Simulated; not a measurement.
# CeYbSe2, PBE: a self-consistent calculation at fixed positions

Program: an electronic-structure code (development build), plane waves with its own PAW datasets. The cell is a known structure type with other elements put in, then strained and with its atoms displaced. It was generated, and needn't be a real material.

## Input

Lengths are in Å, energies in eV and positions fractional. Keys for the starting density, mixing and convergence are left out.

```yaml
crystal:
  lattice:
    - [2.134135, 3.650811, 0.012619]
    - [-2.056871, 3.606203, -0.042638]
    - [0.068557, -2.448582, 7.06883]
  atoms:
    - { symbol: Ce, position: [0.030753, 0.084263, 0.021941] }
    - { symbol: Yb, position: [0.506473, 0.365761, 0.510069] }
    - { symbol: Se, position: [0.272855, 0.228857, 0.734008] }
    - { symbol: Se, position: [0.759219, 0.776729, 0.244633] }
kpoints:
  mp_grid: { grid: [5, 5, 3], shift: [0.5, 0.0, 0.5] }
magnetization:
  spin_polarized: false
scf:
  occupations: { method: fermi_dirac }
  lower_state_search: "off"
hamiltonian:
  pseudopotentials: { kind: paw }
  xc: pbe
basis:
  ecutwfc: 420
```

## Result

- Free energy: -31314.8485 eV per cell, -7828.7121 eV per atom (its zero depends on the PAW datasets)
- Energy extrapolated to zero smearing: -31314.6832 eV per cell
- Valence electrons: 68
- k-points at the start of the run: 38
- Spin: not polarised

Electrons near each atom are the smooth valence density's integral over a sphere (radii in Å: Ce 1.40, Yb 1.40, Se 1.40). The spheres may overlap, only waves up to 11 Å⁻¹ are summed, and the values aren't ionic charges.

| Atom | Electrons |
|---|---|
| Ce 1 | 9.39 |
| Yb 2 | 22.22 |
| Se 3 | 15.21 |
| Se 4 | 15.28 |

Long-wave Fourier components of the smooth valence density, as its integral over the cell times exp(-iG·r), in electrons:

| h k l | d, Å | Re | Im |
|---|---|---|---|
| 0 0 1 | 7.057 | -13.2 | -0.02 |
| 1 0 0 | 3.620 | -13.3 | -0.34 |
| 1 1 -1 | 3.581 | -8.48 | -16.8 |
| 0 0 2 | 3.528 | -0.41 | -7.12 |
| 0 1 0 | 3.528 | -3.28 | -16.5 |
| 1 0 -1 | 3.441 | 0.02 | 4.05 |
| 0 1 -1 | 3.432 | -7.38 | 13.8 |
| 1 1 0 | 3.423 | -6.93 | 11.8 |
| 1 0 1 | 3.038 | 43.0 | -4.00 |
| 1 1 -2 | 3.005 | 35.1 | 5.75 |
| 0 1 1 | 2.937 | 36.1 | 9.76 |
| 0 1 -2 | 2.778 | -6.69 | -13.8 |
| 1 0 -2 | 2.744 | -9.39 | -1.56 |
| 1 1 1 | 2.743 | -6.08 | -13.7 |

This state isn't known to be the ground state.
